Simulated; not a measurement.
# O2MgH4Cl2, r2SCAN: a self-consistent calculation at fixed positions

Program: an electronic-structure code (development build), plane waves with its own PAW datasets. The cell is a known structure type with other elements put in, at an estimated volume. It was generated, and needn't be a real material.

## Input

Lengths are in Å, energies in eV and positions fractional. Keys for the starting density, mixing and convergence are left out.

```yaml
crystal:
  lattice:
    - [3.716297, 4.305778, 0.0]
    - [3.716297, -4.305778, 0.0]
    - [0.526392, 0.0, -3.65293]
  atoms:
    - { symbol: O, position: [0.2419, 0.7581, 0.0] }
    - { symbol: O, position: [0.7581, 0.2419, 0.0] }
    - { symbol: Mg, position: [0.0, 0.0, 0.0] }
    - { symbol: H, position: [0.3866, 0.7704, 0.8558] }
    - { symbol: H, position: [0.2296, 0.6134, 0.1442] }
    - { symbol: H, position: [0.6134, 0.2296, 0.1442] }
    - { symbol: H, position: [0.7704, 0.3866, 0.8558] }
    - { symbol: Cl, position: [0.2381, 0.2381, 0.4396] }
    - { symbol: Cl, position: [0.7619, 0.7619, 0.5604] }
kpoints:
  mp_grid: { grid: [3, 3, 5], shift: [0.0, 0.0, 0.0] }
magnetization:
  spin_polarized: false
scf:
  occupations: { method: fermi_dirac }
  lower_state_search: "off"
hamiltonian:
  pseudopotentials: { kind: paw }
  xc: r2scan
basis:
  ecutwfc: 500
```

## Result

- Free energy: -5302.1722 eV per cell, -589.1302 eV per atom (its zero depends on the PAW datasets)
- Energy extrapolated to zero smearing: -5302.1722 eV per cell
- Valence electrons: 40
- k-points at the start of the run: 16
- Spin: not polarised

Electrons near each atom are the smooth valence density's integral over a sphere (radii in Å: O 0.95, Mg 1.40, H 0.66, Cl 1.28). The spheres may overlap, only waves up to 11 Å⁻¹ are summed, and the values aren't ionic charges.

| Atom | Electrons |
|---|---|
| O 1 | 6.12 |
| O 2 | 6.12 |
| Mg 3 | 9.08 |
| H 4 | 1.15 |
| H 5 | 1.15 |
| H 6 | 1.15 |
| H 7 | 1.15 |
| Cl 8 | 6.28 |
| Cl 9 | 6.28 |

Long-wave Fourier components of the smooth valence density, as its integral over the cell times exp(-iG·r), in electrons:

| h k l | d, Å | Re | Im |
|---|---|---|---|
| 0 1 0 | 5.593 | 9.12 | 0.00 |
| 1 0 0 | 5.593 | 9.12 | 0.00 |
| 1 -1 0 | 4.306 | 5.62 | 0.00 |
| 1 1 0 | 3.678 | 10.1 | 0.00 |
| 0 0 1 | 3.653 | 10.7 | 0.00 |
| 0 1 1 | 3.223 | 3.61 | 0.00 |
| 1 0 1 | 3.223 | 3.61 | 0.00 |
| 0 1 -1 | 2.917 | 9.33 | 0.00 |
| 1 0 -1 | 2.917 | 9.33 | 0.00 |
| 1 1 1 | 2.799 | 22.7 | 0.00 |
| 0 2 0 | 2.797 | -8.89 | 0.00 |
| 2 0 0 | 2.797 | -8.89 | 0.00 |
| 1 -1 1 | 2.785 | -8.54 | 0.00 |
| 1 -1 -1 | 2.785 | -8.54 | 0.00 |

This state isn't known to be the ground state.
